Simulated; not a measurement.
# Ni4Rh8Se16, LDA +U: a self-consistent calculation at fixed positions

Program: an electronic-structure code (development build), plane waves with its own PAW datasets. The cell is strained, with displaced atoms. It was generated, and needn't be a real material.

## Input

Lengths are in Å, energies in eV and positions fractional. Keys for the starting density, mixing and convergence are left out.

```yaml
crystal:
  lattice:
    - [6.42586, 7.689179, 0.153793]
    - [3.346447, -5.809392, -5.49587]
    - [-3.092199, 1.890793, -5.554175]
  atoms:
    - { symbol: Ni, position: [0.000102, 0.000706, 0.002608] }
    - { symbol: Ni, position: [0.494719, 0.503283, 0.493042] }
    - { symbol: Ni, position: [0.749455, 0.247123, 0.748796] }
    - { symbol: Ni, position: [0.248832, 0.751258, 0.240368] }
    - { symbol: Rh, position: [0.433684, 0.291107, 0.177097] }
    - { symbol: Rh, position: [0.924021, 0.783266, 0.676238] }
    - { symbol: Rh, position: [0.675719, 0.035688, 0.434705] }
    - { symbol: Rh, position: [0.170865, 0.533051, 0.931232] }
    - { symbol: Rh, position: [0.826687, 0.447735, 0.074623] }
    - { symbol: Rh, position: [0.325164, 0.953761, 0.5771] }
    - { symbol: Rh, position: [0.077147, 0.208902, 0.326538] }
    - { symbol: Rh, position: [0.576653, 0.71035, 0.825296] }
    - { symbol: Se, position: [0.572105, 0.401715, 0.870185] }
    - { symbol: Se, position: [0.084548, 0.897289, 0.365549] }
    - { symbol: Se, position: [0.823462, 0.150598, 0.11086] }
    - { symbol: Se, position: [0.336516, 0.655085, 0.613684] }
    - { symbol: Se, position: [0.668838, 0.35053, 0.388883] }
    - { symbol: Se, position: [0.165119, 0.858693, 0.87305] }
    - { symbol: Se, position: [0.91779, 0.115219, 0.635974] }
    - { symbol: Se, position: [0.409488, 0.607079, 0.138067] }
    - { symbol: Se, position: [0.448562, 0.00465, 0.22574] }
    - { symbol: Se, position: [0.944046, 0.507459, 0.729467] }
    - { symbol: Se, position: [0.194973, 0.257485, 0.973986] }
    - { symbol: Se, position: [0.693573, 0.751636, 0.479091] }
    - { symbol: Se, position: [0.3042, 0.245421, 0.500325] }
    - { symbol: Se, position: [0.805315, 0.745696, 0.01662] }
    - { symbol: Se, position: [0.056385, 0.495766, 0.272068] }
    - { symbol: Se, position: [0.562534, 0.986969, 0.782346] }
kpoints:
  mp_grid: { grid: [2, 3, 3], shift: [0.5, 0.0, 0.0] }
magnetization:
  spin_polarized: false
scf:
  occupations: { method: cold, width: 0.0882 }
  lower_state_search: "off"
hamiltonian:
  pseudopotentials: { kind: paw }
  xc: lda
  hubbard:
    projectors: all-electron-ortho-atomic
    sites:
      - { species: Ni, l: d, u_eff: 2.19 }
      - { species: Rh, l: d, u_eff: 3.59 }
basis:
  ecutwfc: 420
```

## Result

- Free energy: -159440.2139 eV per cell, -5694.2934 eV per atom (its zero depends on the PAW datasets)
- Energy extrapolated to zero smearing: -159440.2172 eV per cell
- Valence electrons: 464
- k-points at the start of the run: 9
- Spin: not polarised

Electrons near each atom are the smooth valence density's integral over a sphere (radii in Å: Ni 1.38, Rh 1.40, Se 1.40). The spheres may overlap, only waves up to 11 Å⁻¹ are summed, and the values aren't ionic charges.

| Atom | Electrons |
|---|---|
| Ni 1 | 17.55 |
| Ni 2 | 17.58 |
| Ni 3 | 17.61 |
| Ni 4 | 17.60 |
| Rh 5 | 16.33 |
| Rh 6 | 16.30 |
| Rh 7 | 16.29 |
| Rh 8 | 16.30 |
| Rh 9 | 16.27 |
| Rh 10 | 16.28 |
| Rh 11 | 16.29 |
| Rh 12 | 16.35 |
| Se 13 | 14.96 |
| Se 14 | 14.93 |
| Se 15 | 14.94 |
| Se 16 | 14.94 |
| Se 17 | 14.94 |
| Se 18 | 14.95 |
| Se 19 | 14.93 |
| Se 20 | 14.94 |
| Se 21 | 14.97 |
| Se 22 | 15.03 |
| Se 23 | 14.96 |
| Se 24 | 14.99 |
| Se 25 | 15.03 |
| Se 26 | 14.97 |
| Se 27 | 14.99 |
| Se 28 | 15.02 |

Eigenvalues of the Hubbard occupation matrices (for one spin):

- Ni 1 3d: 0.75 0.80 0.96 0.96 0.97
- Ni 2 3d: 0.75 0.80 0.96 0.97 0.97
- Ni 3 3d: 0.76 0.78 0.96 0.96 0.97
- Ni 4 3d: 0.76 0.79 0.96 0.96 0.97
- Rh 5 4d: 0.62 0.63 0.96 0.97 0.97
- Rh 6 4d: 0.62 0.63 0.96 0.97 0.97
- Rh 7 4d: 0.61 0.64 0.96 0.97 0.97
- Rh 8 4d: 0.62 0.64 0.96 0.96 0.97
- Rh 9 4d: 0.62 0.62 0.96 0.97 0.97
- Rh 10 4d: 0.62 0.63 0.96 0.97 0.97
- Rh 11 4d: 0.62 0.64 0.96 0.96 0.97
- Rh 12 4d: 0.62 0.64 0.96 0.97 0.97

Long-wave Fourier components of the smooth valence density, as the integral over the cell of the density times exp(-iG·r), in electrons:

| h k l | d, Å | Re | Im |
|---|---|---|---|
| 1 0 0 | 9.619 | -0.70 | 0.34 |
| 0 1 0 | 8.249 | -0.38 | 0.29 |
| 1 -1 0 | 7.294 | -2.91 | 3.85 |
| 0 0 1 | 6.538 | 1.17 | -0.72 |
| 1 1 0 | 5.572 | 44.4 | -0.94 |
| 1 0 -1 | 5.542 | 68.4 | -1.77 |
| 0 1 1 | 5.514 | -47.6 | 0.42 |
| 1 -1 -1 | 5.319 | 0.02 | 0.40 |
| 1 0 1 | 5.282 | -3.49 | 2.92 |
| 2 0 0 | 4.809 | 0.06 | -1.60 |
| 0 1 -1 | 4.806 | 3.54 | -3.09 |
| 2 -1 0 | 4.740 | -3.28 | -5.39 |
| 1 -1 1 | 4.516 | -2.89 | 0.75 |
| 1 1 1 | 4.383 | 2.16 | 1.30 |

This state isn't known to be the ground state. Spin polarisation was switched off, and a magnetic state may lie much lower.
